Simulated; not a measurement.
# Li2Pt, a composed functional: a self-consistent calculation at fixed positions

Program: an electronic-structure code (development build), plane waves with its own PAW datasets. The cell matches entry 1538005 of the Crystallography Open Database, at 1.020 times its volume per atom.

## Input

Lengths are in Å, energies in eV and positions fractional. Keys for the starting density, mixing and convergence are left out.

```yaml
crystal:
  lattice:
    - [4.22741685, 0.0, 0.0]
    - [-2.11370842, 3.66105371, 0.0]
    - [0.0, 0.0, 2.67233136]
  atoms:
    - { symbol: Li, position: [0.3333, 0.6667, 0.5] }
    - { symbol: Li, position: [0.6666, 0.3333, 0.5] }
    - { symbol: Pt, position: [0.0, 0.0, 0.0] }
kpoints:
  mp_grid: { grid: [5, 5, 7], shift: [0.0, 0.0, 0.0] }
magnetization:
  spin_polarized: false
scf:
  occupations: { method: gaussian, width: 0.2513 }
  lower_state_search: "off"
hamiltonian:
  pseudopotentials: { kind: paw }
  xc: { exchange: r2scan, correlation: pbesol }
basis:
  ecutwfc: 500
```

## Result

- Free energy: -12962.9008 eV per cell, -4320.9669 eV per atom (its zero depends on the PAW datasets)
- Energy extrapolated to zero smearing: -12962.8795 eV per cell
- Valence electrons: 24
- k-points at the start of the run: 36
- Spin: not polarised

Electrons near each atom are the smooth valence density's integral over a sphere (radii in Å: Li 1.40, Pt 1.40). The spheres may overlap, only waves up to 11 Å⁻¹ are summed, and the values aren't ionic charges.

| Atom | Electrons |
|---|---|
| Li 1 | 2.89 |
| Li 2 | 2.89 |
| Pt 3 | 17.04 |

Long-wave Fourier components of the smooth valence density, as its integral over the cell times exp(-iG·r), in electrons:

| h k l | d, Å | Re | Im |
|---|---|---|---|
| 0 1 0 | 3.661 | 10.7 | 0.00 |
| 1 0 0 | 3.661 | 10.7 | 0.00 |
| 1 -1 0 | 3.661 | 10.7 | 0.00 |
| 0 0 1 | 2.672 | 6.26 | 0.00 |
| 0 1 1 | 2.159 | 8.83 | 0.00 |
| 0 1 -1 | 2.159 | 8.83 | 0.00 |
| 1 0 1 | 2.159 | 8.83 | 0.00 |
| 1 0 -1 | 2.159 | 8.83 | 0.00 |
| 1 -1 1 | 2.159 | 8.83 | 0.00 |
| 1 -1 -1 | 2.159 | 8.83 | 0.00 |
| 1 1 0 | 2.114 | 9.98 | 0.00 |
| 1 -2 0 | 2.114 | 9.98 | 0.00 |
| 2 -1 0 | 2.114 | 9.98 | 0.00 |
| 0 2 0 | 1.831 | 3.89 | 0.00 |

This state isn't known to be the ground state.
